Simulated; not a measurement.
# NiAs, PBE +U: a self-consistent calculation at fixed positions

Program: an electronic-structure code (development build), plane waves with its own PAW datasets. The cell is a known structure type with other elements put in, at an estimated volume. It was generated, and needn't be a real material.

## Input

Lengths are in Å, energies in eV and positions fractional. Keys for the starting density, mixing and convergence are left out.

```yaml
crystal:
  lattice:
    - [0.0, 2.50185264, 2.50185264]
    - [2.50185264, 0.0, 2.50185264]
    - [2.50185264, 2.50185264, 0.0]
  atoms:
    - { symbol: Ni, position: [0.0, 0.0, 0.0], spin: 3.0 }
    - { symbol: As, position: [0.5, 0.5, 0.5] }
kpoints:
  mp_grid: { grid: [6, 6, 6], shift: [0.0, 0.0, 0.0] }
magnetization:
  spin_polarized: true
scf:
  occupations: { method: fermi_dirac }
hamiltonian:
  pseudopotentials: { kind: paw }
  xc: pbe
  hubbard:
    projectors: all-electron-ortho-atomic
    sites: [{ species: Ni, l: d, u_eff: 4.89 }]
basis:
  ecutwfc: 420
```

## Result

- Free energy: -10693.7320 eV per cell, -5346.8660 eV per atom (its zero depends on the PAW datasets)
- Energy extrapolated to zero smearing: -10693.7167 eV per cell
- Valence electrons: 33
- k-points at the start of the run: 112 (the crystal's symmetry wasn't imposed)
- Spin: collinear
- Total spin moment of the cell: about 0.5 μB

Electrons near each atom are the smooth valence density's integral over a sphere (radii in Å: Ni 1.38, As 1.40). The spheres may overlap, only waves up to 11 Å⁻¹ are summed, and the values aren't ionic charges. The spin moments are the program's own, from other spheres that don't overlap.

| Atom | Electrons | Spin moment, μB |
|---|---|---|
| Ni 1 | 17.73 | 0.58 |
| As 2 | 14.10 | -0.08 |

Eigenvalues of the Hubbard occupation matrices (spin up; spin down):

- Ni 1 3d: 0.87 0.92 0.97 0.98 0.98; 0.42 0.81 0.97 0.98 0.98

Long-wave Fourier components of the smooth valence density, as the integral over the cell of the density times exp(-iG·r), in electrons:

| h k l | d, Å | Re | Im |
|---|---|---|---|
| 0 0 1 | 2.889 | 3.63 | 0.00 |
| 0 1 0 | 2.889 | 3.63 | 0.00 |
| 1 0 0 | 2.889 | 3.63 | 0.00 |
| 1 1 1 | 2.889 | 3.63 | 0.00 |
| 0 1 1 | 2.502 | 21.1 | 0.00 |
| 1 0 1 | 2.502 | 21.1 | 0.00 |
| 1 1 0 | 2.502 | 21.1 | 0.00 |
| 0 1 -1 | 1.769 | 15.7 | 0.00 |
| 1 0 -1 | 1.769 | 15.7 | 0.00 |
| 1 1 2 | 1.769 | 15.7 | 0.00 |
| 1 2 1 | 1.769 | 15.7 | 0.00 |
| 1 -1 0 | 1.769 | 15.7 | 0.00 |
| 2 1 1 | 1.769 | 15.7 | 0.00 |
| 0 1 2 | 1.509 | 2.75 | 0.00 |

This state isn't known to be the ground state.
